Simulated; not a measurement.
# Hf2Co4Sn2PtAl2, r2SCAN: a self-consistent calculation at fixed positions

Program: an electronic-structure code (development build), plane waves with its own PAW datasets. The cell is a stack of two films. It was generated, and needn't be a real material.

## Input

Lengths are in Å, energies in eV and positions fractional. Keys for the starting density, mixing and convergence are left out.

```yaml
crystal:
  lattice:
    - [4.330672, 0.040625, -0.084102]
    - [2.130153, -3.837065, -0.132889]
    - [-0.223709, 0.279004, 11.948903]
  atoms:
    - { symbol: Hf, position: [0.226956, 0.710806, 0.281824], spin: 0.0 }
    - { symbol: Hf, position: [0.564565, 0.984716, 0.61857], spin: 0.0 }
    - { symbol: Co, position: [0.280069, 0.664072, 0.054825], spin: 3.0 }
    - { symbol: Co, position: [0.596566, 0.015953, 0.362945], spin: 3.0 }
    - { symbol: Co, position: [0.951703, 0.357982, 0.201802], spin: 3.0 }
    - { symbol: Co, position: [0.314039, 0.654833, 0.536701], spin: 3.0 }
    - { symbol: Sn, position: [0.569077, 0.047618, 0.133951], spin: 0.0 }
    - { symbol: Sn, position: [0.945539, 0.353869, 0.474829], spin: 0.0 }
    - { symbol: Pt, position: [0.930458, 0.832756, 0.809845], spin: 0.0 }
    - { symbol: Al, position: [0.283518, 0.099619, 0.877359], spin: 0.0 }
    - { symbol: Al, position: [0.56667, 0.521015, 0.734069], spin: 0.0 }
kpoints:
  mp_grid: { grid: [5, 5, 2], shift: [0.5, 0.5, 0.0] }
magnetization:
  spin_polarized: true
scf:
  occupations: { method: fermi_dirac, width: 0.0476 }
hamiltonian:
  pseudopotentials: { kind: paw }
  xc: r2scan
basis:
  ecutwfc: 500
```

## Result

- Free energy: -77687.4311 eV per cell, -7062.4937 eV per atom (its zero depends on the PAW datasets)
- Energy extrapolated to zero smearing: -77687.4194 eV per cell
- Valence electrons: 172
- k-points at the start of the run: 26
- Spin: collinear
- Total spin moment of the cell: about 4.9 μB

Electrons near each atom are the smooth valence density's integral over a sphere (radii in Å: Hf 1.40, Co 1.39, Sn 1.40, Pt 1.40, Al 1.40). The spheres may overlap, only waves up to 11 Å⁻¹ are summed, and the values aren't ionic charges. The spin moments are the program's own, from other spheres that don't overlap.

| Atom | Electrons | Spin moment, μB |
|---|---|---|
| Hf 1 | 24.06 | -0.16 |
| Hf 2 | 24.21 | -0.06 |
| Co 3 | 16.28 | 1.91 |
| Co 4 | 16.55 | 1.48 |
| Co 5 | 16.70 | 1.35 |
| Co 6 | 16.96 | 0.78 |
| Sn 7 | 12.49 | 0.00 |
| Sn 8 | 12.42 | 0.01 |
| Pt 9 | 17.15 | 0.02 |
| Al 10 | 2.03 | -0.01 |
| Al 11 | 2.36 | 0.00 |

Long-wave Fourier components of the smooth valence density, as its integral over the cell times exp(-iG·r), in electrons:

| h k l | d, Å | Re | Im |
|---|---|---|---|
| 0 0 1 | 11.932 | -26.2 | -29.3 |
| 0 0 2 | 5.966 | -12.0 | -20.2 |
| 0 0 3 | 3.977 | -8.62 | 14.6 |
| 0 1 0 | 3.854 | 14.8 | 32.9 |
| 1 0 0 | 3.806 | -10.6 | -13.8 |
| 1 1 0 | 3.742 | 1.61 | 26.0 |
| 0 1 -1 | 3.719 | -2.99 | -14.2 |
| 1 0 -1 | 3.637 | 33.6 | -0.61 |
| 1 1 -1 | 3.630 | 21.0 | 15.3 |
| 0 1 1 | 3.617 | -15.2 | 17.5 |
| 1 0 1 | 3.615 | -0.69 | -9.64 |
| 1 1 1 | 3.514 | 3.47 | -7.76 |
| 0 1 -2 | 3.309 | -6.48 | -3.25 |
| 1 1 -2 | 3.254 | 14.2 | -17.2 |

This state isn't known to be the ground state.
